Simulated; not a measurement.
# Cr2Fe2O6, r2SCAN: a self-consistent calculation at fixed positions

Program: an electronic-structure code (development build), plane waves with its own PAW datasets. The cell is a slab in vacuum. It was generated, and needn't be a real material.

## Input

Lengths are in Å, energies in eV and positions fractional. Keys for the starting density, mixing and convergence are left out.

```yaml
crystal:
  lattice:
    - [5.448163, 0.0, 0.0]
    - [-0.007865, 5.045809, 0.0]
    - [0.0, 0.0, 19.96752058]
  atoms:
    - { symbol: Cr, position: [0.300391, 0.295415, 0.5339296], spin: 3.0 }
    - { symbol: Cr, position: [0.995831, 0.308642, 0.42569131], spin: 3.0 }
    - { symbol: Fe, position: [0.45254, 0.745742, 0.426228], spin: 4.0 }
    - { symbol: Fe, position: [0.875299, 0.819282, 0.53971853], spin: 4.0 }
    - { symbol: O, position: [0.972002, 0.425954, 0.50677206] }
    - { symbol: O, position: [0.834393, 0.988047, 0.44768788] }
    - { symbol: O, position: [0.131243, 0.001805, 0.57430869] }
    - { symbol: O, position: [0.315596, 0.127395, 0.44682383] }
    - { symbol: O, position: [0.499088, 0.64186, 0.52104296] }
    - { symbol: O, position: [0.625767, 0.080945, 0.57361621] }
kpoints:
  mp_grid: { grid: [4, 4, 1], shift: [0.5, 0.5, 0.0] }
magnetization:
  spin_polarized: true
scf:
  occupations: { method: fermi_dirac }
hamiltonian:
  pseudopotentials: { kind: paw }
  xc: r2scan
efield:
  axis: 3
  dipole_correction: true
  amplitude: -0.011
basis:
  ecutwfc: 500
```

## Result

- Free energy: -19141.0937 eV per cell, -1914.1094 eV per atom (its zero depends on the PAW datasets)
- Energy extrapolated to zero smearing: -19141.0532 eV per cell
- Valence electrons: 96
- k-points at the start of the run: 8
- Spin: collinear
- Total spin moment of the cell: about 4.0 μB

Electrons near each atom are the smooth valence density's integral over a sphere (radii in Å: Cr 1.40, Fe 1.40, O 0.95). The spheres may overlap, only waves up to 11 Å⁻¹ are summed, and the values aren't ionic charges. The spin moments are the program's own, from other spheres that don't overlap.

| Atom | Electrons | Spin moment, μB |
|---|---|---|
| Cr 1 | 13.57 | -2.23 |
| Cr 2 | 13.93 | -2.09 |
| Fe 3 | 14.95 | 3.30 |
| Fe 4 | 15.59 | 3.52 |
| O 5 | 5.75 | 0.05 |
| O 6 | 5.61 | 0.20 |
| O 7 | 5.64 | 0.38 |
| O 8 | 5.63 | 0.13 |
| O 9 | 5.57 | 0.33 |
| O 10 | 5.38 | 0.94 |

Long-wave Fourier components of the smooth valence density, as its integral over the cell times exp(-iG·r), in electrons:

| h k l | d, Å | Re | Im |
|---|---|---|---|
| 0 0 1 | 19.968 | -89.2 | -3.84 |
| 0 0 2 | 9.984 | 70.6 | 5.83 |
| 0 0 3 | 6.656 | -44.8 | -4.88 |
| 1 0 0 | 5.448 | 5.12 | -4.81 |
| 1 0 1 | 5.256 | -6.79 | 5.84 |
| 1 0 -1 | 5.256 | -3.19 | 2.88 |
| 0 1 0 | 5.046 | 9.43 | -0.46 |
| 0 0 4 | 4.992 | 17.7 | 0.85 |
| 0 1 1 | 4.892 | -8.02 | 4.17 |
| 0 1 -1 | 4.892 | -8.28 | -3.40 |
| 1 0 2 | 4.782 | 7.80 | -5.91 |
| 1 0 -2 | 4.782 | 1.50 | -0.35 |
| 0 1 2 | 4.503 | 4.62 | -6.41 |
| 0 1 -2 | 4.503 | 4.58 | 6.00 |

This state isn't known to be the ground state.
